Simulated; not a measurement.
# Mg4, PBE: a self-consistent calculation at fixed positions

Program: an electronic-structure code (development build), plane waves with its own PAW datasets. The cell is strained, with displaced atoms. It was generated, and needn't be a real material.

## Input

Lengths are in Å, energies in eV and positions fractional. Keys for the starting density, mixing and convergence are left out.

```yaml
crystal:
  lattice:
    - [-2.977552, -0.046486, 2.997782]
    - [2.947991, -0.053497, 2.968221]
    - [-0.003506, 2.974248, -0.049991]
  atoms:
    - { symbol: Mg, position: [0.97163, 0.018769, 0.014818] }
    - { symbol: Mg, position: [0.003485, 0.515979, 0.466162] }
    - { symbol: Mg, position: [0.508546, 0.99812, 0.490597] }
    - { symbol: Mg, position: [0.496371, 0.47069, 0.967241] }
kpoints:
  mp_grid: { grid: [4, 4, 6], shift: [0.0, 0.5, 0.5] }
magnetization:
  spin_polarized: false
scf:
  occupations: { method: fermi_dirac }
  lower_state_search: "off"
hamiltonian:
  pseudopotentials: { kind: paw }
  xc: pbe
basis:
  ecutwfc: 420
```

## Result

- Free energy: -7690.3355 eV per cell, -1922.5839 eV per atom (its zero depends on the PAW datasets)
- Energy extrapolated to zero smearing: -7690.3205 eV per cell
- Valence electrons: 40
- k-points at the start of the run: 48
- Spin: not polarised

Electrons near each atom are the smooth valence density's integral over a sphere (radii in Å: Mg 1.40). The spheres may overlap, only waves up to 11 Å⁻¹ are summed, and the values aren't ionic charges.

| Atom | Electrons |
|---|---|
| Mg 1 | 9.65 |
| Mg 2 | 9.63 |
| Mg 3 | 9.65 |
| Mg 4 | 9.64 |

Long-wave Fourier components of the smooth valence density, as its integral over the cell times exp(-iG·r), in electrons:

| h k l | d, Å | Re | Im |
|---|---|---|---|
| 1 0 0 | 4.224 | -0.12 | 1.54 |
| 0 1 0 | 4.182 | 0.12 | -1.56 |
| 1 1 0 | 2.982 | -0.11 | 3.07 |
| 0 0 1 | 2.973 | -0.01 | -1.13 |
| 1 -1 0 | 2.963 | -0.37 | 0.84 |
| 1 0 -1 | 2.457 | 0.00 | 3.65 |
| 0 1 -1 | 2.453 | -0.30 | -1.70 |
| 1 0 1 | 2.406 | 0.25 | -2.06 |
| 0 1 1 | 2.395 | 0.31 | -3.48 |
| 1 1 -1 | 2.142 | 23.4 | -1.64 |
| 2 0 0 | 2.112 | 23.2 | 1.44 |
| 1 -1 1 | 2.101 | 23.2 | 3.10 |
| 1 -1 -1 | 2.096 | 22.6 | -1.40 |
| 0 2 0 | 2.091 | 22.8 | -0.29 |

This state isn't known to be the ground state.
